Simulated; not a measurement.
# Zn8Si8Ca4, PBE: a self-consistent calculation at fixed positions

Program: an electronic-structure code (development build), plane waves with its own PAW datasets. The cell is a slab in vacuum. It was generated, and needn't be a real material.

## Input

Lengths are in Å, energies in eV and positions fractional. Keys for the starting density, mixing and convergence are left out.

```yaml
crystal:
  lattice:
    - [4.060902, 0.0, 0.0]
    - [2.144888, 3.49837, 0.0]
    - [0.0, 0.0, 37.562182]
  atoms:
    - { symbol: Zn, position: [0.353811, 0.358498, 0.094316] }
    - { symbol: Zn, position: [0.308872, 0.427327, 0.275116] }
    - { symbol: Zn, position: [0.250565, 0.490958, 0.458085] }
    - { symbol: Zn, position: [0.256684, 0.560325, 0.643217] }
    - { symbol: Zn, position: [0.67794, 0.66996, 0.042375] }
    - { symbol: Zn, position: [0.598127, 0.784552, 0.229257] }
    - { symbol: Zn, position: [0.632124, 0.795103, 0.410289] }
    - { symbol: Zn, position: [0.605268, 0.854178, 0.595375] }
    - { symbol: Si, position: [0.33126, 0.342787, 0.023618] }
    - { symbol: Si, position: [0.291753, 0.430042, 0.21009] }
    - { symbol: Si, position: [0.273247, 0.471805, 0.388025] }
    - { symbol: Si, position: [0.261515, 0.508569, 0.573991] }
    - { symbol: Si, position: [0.677876, 0.67292, 0.111668] }
    - { symbol: Si, position: [0.624244, 0.775736, 0.294216] }
    - { symbol: Si, position: [0.594274, 0.828191, 0.479164] }
    - { symbol: Si, position: [0.530653, 0.938028, 0.661869] }
    - { symbol: Ca, position: [0.007131, 0.05027, 0.16131] }
    - { symbol: Ca, position: [0.897097, 0.141234, 0.343724] }
    - { symbol: Ca, position: [0.939545, 0.162313, 0.528677] }
    - { symbol: Ca, position: [0.902166, 0.243035, 0.707683] }
kpoints:
  mp_grid: { grid: [5, 5, 1], shift: [0.0, 0.5, 0.0] }
magnetization:
  spin_polarized: false
scf:
  occupations: { method: fermi_dirac }
  lower_state_search: "off"
hamiltonian:
  pseudopotentials: { kind: paw }
  xc: pbe
basis:
  ecutwfc: 420
```

## Result

- Free energy: -38905.3229 eV per cell, -1945.2661 eV per atom (its zero depends on the PAW datasets)
- Energy extrapolated to zero smearing: -38905.1356 eV per cell
- Valence electrons: 168
- k-points at the start of the run: 13
- Spin: not polarised

Electrons near each atom are the smooth valence density's integral over a sphere (radii in Å: Zn 1.40, Si 1.40, Ca 1.40). The spheres may overlap, only waves up to 11 Å⁻¹ are summed, and the values aren't ionic charges.

| Atom | Electrons |
|---|---|
| Zn 1 | 11.43 |
| Zn 2 | 11.48 |
| Zn 3 | 11.37 |
| Zn 4 | 11.45 |
| Zn 5 | 11.38 |
| Zn 6 | 11.48 |
| Zn 7 | 11.38 |
| Zn 8 | 11.40 |
| Si 9 | 3.08 |
| Si 10 | 3.40 |
| Si 11 | 3.37 |
| Si 12 | 3.38 |
| Si 13 | 3.35 |
| Si 14 | 3.38 |
| Si 15 | 3.34 |
| Si 16 | 3.46 |
| Ca 17 | 8.52 |
| Ca 18 | 8.57 |
| Ca 19 | 8.53 |
| Ca 20 | 8.45 |

Long-wave Fourier components of the smooth valence density, as its integral over the cell times exp(-iG·r), in electrons:

| h k l | d, Å | Re | Im |
|---|---|---|---|
| 0 0 1 | 37.562 | -36.3 | -41.0 |
| 0 0 2 | 18.781 | 4.25 | -37.0 |
| 0 0 3 | 12.521 | 14.8 | -6.81 |
| 0 0 4 | 9.390 | -4.99 | -1.12 |
| 0 0 5 | 7.512 | -0.28 | -31.6 |
| 0 0 6 | 6.260 | -16.1 | -1.96 |
| 0 0 7 | 5.366 | 1.64 | -0.58 |
| 0 0 8 | 4.695 | -1.53 | -0.20 |
| 0 0 9 | 4.174 | -4.40 | -6.39 |
| 0 0 10 | 3.756 | -3.93 | -7.97 |
| 1 1 0 | 3.562 | -13.9 | 5.86 |
| 1 1 1 | 3.546 | 3.20 | 1.27 |
| 1 1 -1 | 3.546 | -4.30 | -14.9 |
| 1 1 2 | 3.499 | -8.89 | 2.13 |

This state isn't known to be the ground state.
